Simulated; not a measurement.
# Si4Os4Nd2B, PBE: a self-consistent calculation at fixed positions

Program: an electronic-structure code (development build), plane waves with its own PAW datasets. The cell is a crystal's, with a point defect. It was generated, and needn't be a real material.

## Input

Lengths are in Å, energies in eV and positions fractional. Keys for the starting density, mixing and convergence are left out.

```yaml
crystal:
  lattice:
    - [-2.069856, 2.069362, 4.91066]
    - [4.137221, -0.001838, -0.000275]
    - [2.066179, 6.211158, -4.913504]
  atoms:
    - { symbol: Si, position: [0.053295, 0.370059, 0.321143] }
    - { symbol: Si, position: [0.563332, 0.356429, 0.814497] }
    - { symbol: Si, position: [0.441975, 0.623998, 0.190336] }
    - { symbol: Si, position: [0.939134, 0.640575, 0.670163] }
    - { symbol: Os, position: [0.130563, 0.27329, 0.631832] }
    - { symbol: Os, position: [0.624673, 0.264669, 0.129007] }
    - { symbol: Os, position: [0.37787, 0.734756, 0.885709] }
    - { symbol: Os, position: [0.885984, 0.70906, 0.381871] }
    - { symbol: Nd, position: [0.995514, 0.012427, 0.997845] }
    - { symbol: Nd, position: [0.478938, 0.000931, 0.493503] }
    - { symbol: B, position: [0.318011, 0.240084, 0.220846] }
kpoints:
  mp_grid: { grid: [4, 5, 3], shift: [0.5, 0.0, 0.0] }
magnetization:
  spin_polarized: false
scf:
  occupations: { method: fermi_dirac }
  lower_state_search: "off"
hamiltonian:
  pseudopotentials: { kind: paw }
  xc: pbe
basis:
  ecutwfc: 420
```

## Result

- Free energy: -62896.0960 eV per cell, -5717.8269 eV per atom (its zero depends on the PAW datasets)
- Energy extrapolated to zero smearing: -62895.6422 eV per cell
- Valence electrons: 111
- k-points at the start of the run: 30
- Spin: not polarised

Electrons near each atom are the smooth valence density's integral over a sphere (radii in Å: Si 1.40, Os 1.40, Nd 1.40, B 1.15). The spheres may overlap, only waves up to 11 Å⁻¹ are summed, and the values aren't ionic charges.

| Atom | Electrons |
|---|---|
| Si 1 | 4.38 |
| Si 2 | 4.03 |
| Si 3 | 5.05 |
| Si 4 | 4.26 |
| Os 5 | 15.23 |
| Os 6 | 15.31 |
| Os 7 | 15.13 |
| Os 8 | 15.35 |
| Nd 9 | 11.72 |
| Nd 10 | 11.74 |
| B 11 | 3.86 |

Long-wave Fourier components of the smooth valence density, as its integral over the cell times exp(-iG·r), in electrons:

| h k l | d, Å | Re | Im |
|---|---|---|---|
| 0 0 1 | 7.632 | 0.42 | -3.19 |
| 1 0 0 | 5.135 | -0.74 | -3.91 |
| 1 0 -1 | 4.911 | -29.7 | -1.02 |
| 0 0 2 | 3.816 | 11.3 | 0.11 |
| 1 0 1 | 3.814 | 8.56 | 2.32 |
| 1 -1 -1 | 3.813 | 19.7 | 3.12 |
| 0 1 0 | 3.813 | 5.58 | -3.05 |
| 1 -1 0 | 3.638 | -0.38 | -2.48 |
| 0 1 1 | 3.635 | 0.08 | -0.23 |
| 1 0 -2 | 3.551 | 1.02 | 0.30 |
| 0 1 -1 | 3.223 | 3.20 | -1.37 |
| 1 -1 -2 | 3.222 | -2.94 | 3.18 |
| 1 -1 1 | 2.928 | -18.7 | 4.09 |
| 0 1 2 | 2.925 | -19.0 | 3.83 |

This state isn't known to be the ground state.
